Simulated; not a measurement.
# P2Zn2K2, a composed functional: a self-consistent calculation at fixed positions

Program: an electronic-structure code (development build), plane waves with its own PAW datasets. The cell is strained, with displaced atoms. It was generated, and needn't be a real material.

## Input

Lengths are in Å, energies in eV and positions fractional. Keys for the starting density, mixing and convergence are left out.

```yaml
crystal:
  lattice:
    - [2.039049, 3.484519, -0.001241]
    - [-1.983312, 3.452339, -0.024348]
    - [0.057287, -0.036627, 9.803013]
  atoms:
    - { symbol: P, position: [0.335833, 0.325686, 0.251485] }
    - { symbol: P, position: [0.644014, 0.675014, 0.726102] }
    - { symbol: Zn, position: [0.353754, 0.292381, 0.750072] }
    - { symbol: Zn, position: [0.716575, 0.634919, 0.25735] }
    - { symbol: K, position: [0.062964, 0.968315, 0.003798] }
    - { symbol: K, position: [0.99955, 0.026359, 0.490942] }
kpoints:
  mp_grid: { grid: [4, 4, 1], shift: [0, 0, 0] }
magnetization:
  spin_polarized: false
scf:
  occupations: { method: gaussian, width: 0.0293 }
hamiltonian:
  pseudopotentials: { kind: paw }
  xc: { preset: r2scan0, exx: 0.266 }
basis:
  ecutwfc: 500
```

## Result

The hybrid ran on the mesh above. Its free energy and density were then corrected to a 5×5×2 mesh, by adding the change that an r2SCAN run showed between the two meshes.

- Free energy: -11253.9157 eV per cell, -1875.6526 eV per atom (its zero depends on the PAW datasets)
- Valence electrons: 52
- k-points at the start of the run: 10
- Spin: not polarised

Electrons near each atom are the smooth valence density's integral over a sphere (radii in Å: P 1.39, Zn 1.40, K 1.40). The spheres may overlap, only waves up to 11 Å⁻¹ are summed, and the values aren't ionic charges.

| Atom | Electrons |
|---|---|
| P 1 | 4.71 |
| P 2 | 4.70 |
| Zn 3 | 11.53 |
| Zn 4 | 11.54 |
| K 5 | 7.84 |
| K 6 | 7.89 |

Long-wave Fourier components of the smooth valence density, as the integral over the cell of the density times exp(-iG·r), in electrons:

| h k l | d, Å | Re | Im |
|---|---|---|---|
| 0 0 1 | 9.802 | -1.28 | -0.69 |
| 0 0 2 | 4.901 | -13.9 | 0.41 |
| 1 0 0 | 3.504 | 0.78 | -0.75 |
| 1 1 0 | 3.468 | -2.02 | -2.25 |
| 0 1 0 | 3.455 | 0.60 | -1.73 |
| 1 0 1 | 3.306 | 11.8 | -6.95 |
| 1 0 -1 | 3.293 | -12.0 | 1.41 |
| 1 1 -1 | 3.277 | 10.6 | 0.72 |
| 0 1 -1 | 3.273 | -10.7 | -1.73 |
| 0 0 3 | 3.267 | 2.20 | -1.19 |
| 1 1 1 | 3.262 | -9.91 | 0.14 |
| 0 1 1 | 3.245 | 11.5 | 4.48 |
| 1 0 2 | 2.859 | 17.3 | -2.66 |
| 0 1 -2 | 2.842 | 18.4 | 1.98 |

This state isn't known to be the ground state.
